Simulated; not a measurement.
# AgRb2Br6, r2SCAN: a self-consistent calculation at fixed positions

Program: an electronic-structure code (development build), plane waves with its own PAW datasets. The cell is a known structure type with other elements put in, at an estimated volume. It was generated, and needn't be a real material.

## Input

Lengths are in Å, energies in eV and positions fractional. Keys for the starting density, mixing and convergence are left out.

```yaml
crystal:
  lattice:
    - [0.0, 5.225999, 5.225999]
    - [5.225999, 0.0, 5.225999]
    - [5.225999, 5.225999, 0.0]
  atoms:
    - { symbol: Ag, position: [0.0, 0.0, 0.0] }
    - { symbol: Rb, position: [0.25, 0.25, 0.25] }
    - { symbol: Rb, position: [0.75, 0.75, 0.75] }
    - { symbol: Br, position: [0.76, 0.24, 0.24] }
    - { symbol: Br, position: [0.24, 0.76, 0.24] }
    - { symbol: Br, position: [0.24, 0.76, 0.76] }
    - { symbol: Br, position: [0.76, 0.24, 0.76] }
    - { symbol: Br, position: [0.24, 0.24, 0.76] }
    - { symbol: Br, position: [0.76, 0.76, 0.24] }
kpoints:
  mp_grid: { grid: [3, 3, 3], shift: [0.0, 0.0, 0.0] }
magnetization:
  spin_polarized: false
scf:
  occupations: { method: fermi_dirac }
  lower_state_search: "off"
hamiltonian:
  pseudopotentials: { kind: paw }
  xc: r2scan
basis:
  ecutwfc: 500
```

## Result

- Free energy: -30925.7129 eV per cell, -3436.1903 eV per atom (its zero depends on the PAW datasets)
- Energy extrapolated to zero smearing: -30925.6615 eV per cell
- Valence electrons: 79
- k-points at the start of the run: 4
- Spin: not polarised

Electrons near each atom are the smooth valence density's integral over a sphere (radii in Å: Ag 1.40, Rb 1.40, Br 1.40). The spheres may overlap, only waves up to 11 Å⁻¹ are summed, and the values aren't ionic charges.

| Atom | Electrons |
|---|---|
| Ag 1 | 18.23 |
| Rb 2 | 7.44 |
| Rb 3 | 7.44 |
| Br 4 | 6.05 |
| Br 5 | 6.05 |
| Br 6 | 6.05 |
| Br 7 | 6.05 |
| Br 8 | 6.05 |
| Br 9 | 6.05 |

Long-wave Fourier components of the smooth valence density, as its integral over the cell times exp(-iG·r), in electrons:

| h k l | d, Å | Re | Im |
|---|---|---|---|
| 0 0 1 | 6.035 | 19.0 | 0.00 |
| 0 1 0 | 6.035 | 19.0 | 0.00 |
| 1 0 0 | 6.035 | 19.0 | 0.00 |
| 1 1 1 | 6.035 | 19.0 | 0.00 |
| 0 1 1 | 5.226 | 13.5 | 0.00 |
| 1 0 1 | 5.226 | 13.5 | 0.00 |
| 1 1 0 | 5.226 | 13.5 | 0.00 |
| 0 1 -1 | 3.695 | 16.7 | 0.00 |
| 1 0 -1 | 3.695 | 16.7 | 0.00 |
| 1 1 2 | 3.695 | 16.7 | 0.00 |
| 1 2 1 | 3.695 | 16.7 | 0.00 |
| 1 -1 0 | 3.695 | 16.7 | 0.00 |
| 2 1 1 | 3.695 | 16.7 | 0.00 |
| 0 1 2 | 3.151 | 12.5 | 0.00 |

This state isn't known to be the ground state.
